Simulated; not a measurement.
# Se8In8, a composed functional: a self-consistent calculation at fixed positions

Program: an electronic-structure code (development build), plane waves with its own PAW datasets. The cell is strained, with displaced atoms. It was generated, and needn't be a real material.

## Input

Lengths are in Å, energies in eV and positions fractional. Keys for the starting density, mixing and convergence are left out.

```yaml
crystal:
  lattice:
    - [11.001345, 3.96121, 0.178703]
    - [-0.082323, 8.143151, 0.054525]
    - [0.288937, 0.028287, 4.56381]
  atoms:
    - { symbol: Se, position: [0.158654, 0.173152, 0.468298] }
    - { symbol: Se, position: [0.160651, 0.667035, 0.463991] }
    - { symbol: Se, position: [0.839447, 0.334269, 0.520542] }
    - { symbol: Se, position: [0.838144, 0.834175, 0.499502] }
    - { symbol: Se, position: [0.335048, 0.3341, 0.046349] }
    - { symbol: Se, position: [0.335075, 0.849745, 0.018159] }
    - { symbol: Se, position: [0.656393, 0.183541, 0.966291] }
    - { symbol: Se, position: [0.656748, 0.656619, 0.978422] }
    - { symbol: In, position: [0.379638, 0.067247, 0.612545] }
    - { symbol: In, position: [0.380165, 0.55676, 0.622626] }
    - { symbol: In, position: [0.614371, 0.449667, 0.408806] }
    - { symbol: In, position: [0.619931, 0.945408, 0.376063] }
    - { symbol: In, position: [0.109811, 0.440587, 0.864518] }
    - { symbol: In, position: [0.104089, 0.936231, 0.877718] }
    - { symbol: In, position: [0.892084, 0.052749, 0.127773] }
    - { symbol: In, position: [0.891811, 0.569962, 0.148376] }
kpoints:
  mp_grid: { grid: [2, 3, 4], shift: [0.0, 0.5, 0.5] }
magnetization:
  spin_polarized: false
scf:
  occupations: { method: gaussian, width: 0.0215 }
  lower_state_search: "off"
hamiltonian:
  pseudopotentials: { kind: paw }
  xc: { exchange: { b88: 0.32, slater: 0.68 }, correlation: lyp }
basis:
  ecutwfc: 420
```

## Result

- Free energy: -86847.6327 eV per cell, -5427.9770 eV per atom (its zero depends on the PAW datasets)
- Energy extrapolated to zero smearing: -86847.6327 eV per cell
- Valence electrons: 232
- k-points at the start of the run: 12
- Spin: not polarised

Electrons near each atom are the smooth valence density's integral over a sphere (radii in Å: Se 1.40, In 1.40). The spheres may overlap, only waves up to 11 Å⁻¹ are summed, and the values aren't ionic charges.

| Atom | Electrons |
|---|---|
| Se 1 | 14.98 |
| Se 2 | 14.99 |
| Se 3 | 14.98 |
| Se 4 | 15.10 |
| Se 5 | 14.94 |
| Se 6 | 14.94 |
| Se 7 | 14.92 |
| Se 8 | 14.93 |
| In 9 | 11.46 |
| In 10 | 11.45 |
| In 11 | 11.48 |
| In 12 | 11.45 |
| In 13 | 11.48 |
| In 14 | 11.48 |
| In 15 | 11.51 |
| In 16 | 11.51 |

Long-wave Fourier components of the smooth valence density, as its integral over the cell times exp(-iG·r), in electrons:

| h k l | d, Å | Re | Im |
|---|---|---|---|
| 1 0 0 | 11.009 | 2.32 | -0.91 |
| 0 1 0 | 7.689 | -1.54 | -1.27 |
| 1 1 0 | 7.584 | 0.06 | 0.94 |
| 1 -1 0 | 5.509 | 2.51 | -3.46 |
| 2 0 0 | 5.505 | -35.8 | -1.40 |
| 2 1 0 | 5.395 | -0.08 | 4.37 |
| 0 0 1 | 4.559 | -3.79 | -4.41 |
| 1 0 1 | 4.332 | 7.45 | -4.75 |
| 1 0 -1 | 4.102 | -33.1 | 1.25 |
| 1 2 0 | 4.071 | -0.82 | 0.73 |
| 1 1 1 | 3.977 | 5.08 | 3.87 |
| 0 1 -1 | 3.946 | -0.40 | 1.91 |
| 2 -1 0 | 3.908 | 1.01 | 2.59 |
| 0 1 1 | 3.898 | 4.68 | -1.03 |

This state isn't known to be the ground state.
